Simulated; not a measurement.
# Mn2P2Rb2, r2SCAN: a self-consistent calculation at fixed positions

Program: an electronic-structure code (development build), plane waves with its own PAW datasets. The cell is strained, with displaced atoms. It was generated, and needn't be a real material.

## Input

Lengths are in Å, energies in eV and positions fractional. Keys for the starting density, mixing and convergence are left out.

```yaml
crystal:
  lattice:
    - [4.336269, -0.051182, 0.022409]
    - [-0.051182, 4.422916, -0.026604]
    - [0.041787, -0.049609, 8.039365]
  atoms:
    - { symbol: Mn, position: [0.003072, 0.002217, 0.000924] }
    - { symbol: Mn, position: [0.490602, 0.483739, 0.003427] }
    - { symbol: P, position: [0.010354, 0.518937, 0.192915] }
    - { symbol: P, position: [0.500623, 0.980346, 0.828738] }
    - { symbol: Rb, position: [0.007051, 0.468313, 0.641545] }
    - { symbol: Rb, position: [0.491295, 0.977135, 0.369712] }
kpoints:
  mp_grid: { grid: [4, 4, 3], shift: [0.0, 0.0, 0.0] }
magnetization:
  spin_polarized: false
scf:
  occupations: { method: gaussian, width: 0.0143 }
  lower_state_search: "off"
hamiltonian:
  pseudopotentials: { kind: paw }
  xc: r2scan
basis:
  ecutwfc: 500
```

## Result

- Free energy: -15879.9678 eV per cell, -2646.6613 eV per atom (its zero depends on the PAW datasets)
- Energy extrapolated to zero smearing: -15879.9670 eV per cell
- Valence electrons: 58
- k-points at the start of the run: 26
- Spin: not polarised

Electrons near each atom are the smooth valence density's integral over a sphere (radii in Å: Mn 1.40, P 1.39, Rb 1.40). The spheres may overlap, only waves up to 11 Å⁻¹ are summed, and the values aren't ionic charges.

| Atom | Electrons |
|---|---|
| Mn 1 | 14.10 |
| Mn 2 | 14.09 |
| P 3 | 4.34 |
| P 4 | 4.40 |
| Rb 5 | 7.49 |
| Rb 6 | 7.49 |

Long-wave Fourier components of the smooth valence density, as the integral over the cell of the density times exp(-iG·r), in electrons:

| h k l | d, Å | Re | Im |
|---|---|---|---|
| 0 0 1 | 8.039 | 21.8 | -0.29 |
| 0 1 0 | 4.422 | 0.12 | -0.99 |
| 1 0 0 | 4.335 | 0.02 | -1.76 |
| 0 0 2 | 4.019 | 18.4 | 0.00 |
| 0 1 -1 | 3.894 | -1.30 | 1.82 |
| 0 1 1 | 3.855 | 1.47 | -3.76 |
| 1 0 1 | 3.832 | -0.26 | 2.61 |
| 1 0 -1 | 3.800 | 0.18 | -3.88 |
| 1 -1 0 | 3.132 | 8.65 | 1.08 |
| 1 1 0 | 3.060 | 8.67 | -0.03 |
| 0 1 -2 | 2.992 | 2.45 | -12.2 |
| 1 0 2 | 2.962 | -0.94 | -10.9 |
| 0 1 2 | 2.957 | -0.50 | 9.35 |
| 1 -1 1 | 2.934 | 23.7 | -1.59 |

This state isn't known to be the ground state. Spin polarisation was switched off, and a magnetic state may lie much lower.
